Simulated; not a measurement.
# KSr2Sb3Na3, r2SCAN: a self-consistent calculation at fixed positions

Program: an electronic-structure code (development build), plane waves with its own PAW datasets. The cell is a crystal's, with a point defect. It was generated, and needn't be a real material.

## Input

Lengths are in Å, energies in eV and positions fractional. Keys for the starting density, mixing and convergence are left out.

```yaml
crystal:
  lattice:
    - [3.81613, 6.833401, 0.246964]
    - [-4.017123, 6.949444, 0.018248]
    - [0.133946, 0.089674, 4.611109]
  atoms:
    - { symbol: K, position: [0.567485, 0.408974, 0.49123] }
    - { symbol: Sr, position: [0.416504, 0.997125, 0.48418] }
    - { symbol: Sr, position: [0.01724, 0.586588, 0.485646] }
    - { symbol: Sb, position: [0.019493, 0.035451, 0.481792] }
    - { symbol: Sb, position: [0.329493, 0.351342, 0.038767] }
    - { symbol: Sb, position: [0.641413, 0.673197, 0.019062] }
    - { symbol: Na, position: [0.218528, 0.777679, 0.978443] }
    - { symbol: Na, position: [0.790441, 0.964062, 0.98855] }
    - { symbol: Na, position: [0.016844, 0.247189, 0.987316] }
kpoints:
  mp_grid: { grid: [3, 3, 4], shift: [0.5, 0.5, 0.0] }
magnetization:
  spin_polarized: false
scf:
  occupations: { method: fermi_dirac }
  lower_state_search: "off"
hamiltonian:
  pseudopotentials: { kind: paw }
  xc: r2scan
basis:
  ecutwfc: 500
```

## Result

- Free energy: -32621.2027 eV per cell, -3624.5781 eV per atom (its zero depends on the PAW datasets)
- Energy extrapolated to zero smearing: -32621.1152 eV per cell
- Valence electrons: 101
- k-points at the start of the run: 19
- Spin: not polarised

Electrons near each atom are the smooth valence density's integral over a sphere (radii in Å: K 1.40, Sr 1.40, Sb 1.40, Na 1.40). The spheres may overlap, only waves up to 11 Å⁻¹ are summed, and the values aren't ionic charges.

| Atom | Electrons |
|---|---|
| K 1 | 7.94 |
| Sr 2 | 8.11 |
| Sr 3 | 8.07 |
| Sb 4 | 13.32 |
| Sb 5 | 13.31 |
| Sb 6 | 13.23 |
| Na 7 | 8.43 |
| Na 8 | 8.34 |
| Na 9 | 8.44 |

Long-wave Fourier components of the smooth valence density, as its integral over the cell times exp(-iG·r), in electrons:

| h k l | d, Å | Re | Im |
|---|---|---|---|
| 0 1 0 | 6.893 | 3.16 | 0.01 |
| 1 1 0 | 6.885 | 3.57 | -2.66 |
| 1 0 0 | 6.711 | 4.30 | -5.82 |
| 0 0 1 | 4.603 | 14.2 | -5.13 |
| 1 2 0 | 4.013 | 15.9 | -5.46 |
| 1 0 1 | 3.926 | -8.49 | 2.77 |
| 1 -1 0 | 3.910 | 22.4 | 5.19 |
| 2 1 0 | 3.906 | 16.9 | -3.83 |
| 1 1 1 | 3.899 | -7.50 | 4.11 |
| 0 1 -1 | 3.886 | -7.41 | 3.25 |
| 0 1 1 | 3.772 | -10.4 | 6.76 |
| 1 1 -1 | 3.757 | -8.99 | 0.09 |
| 1 0 -1 | 3.677 | -5.59 | -1.33 |
| 0 2 0 | 3.446 | 3.34 | 2.91 |

This state isn't known to be the ground state.
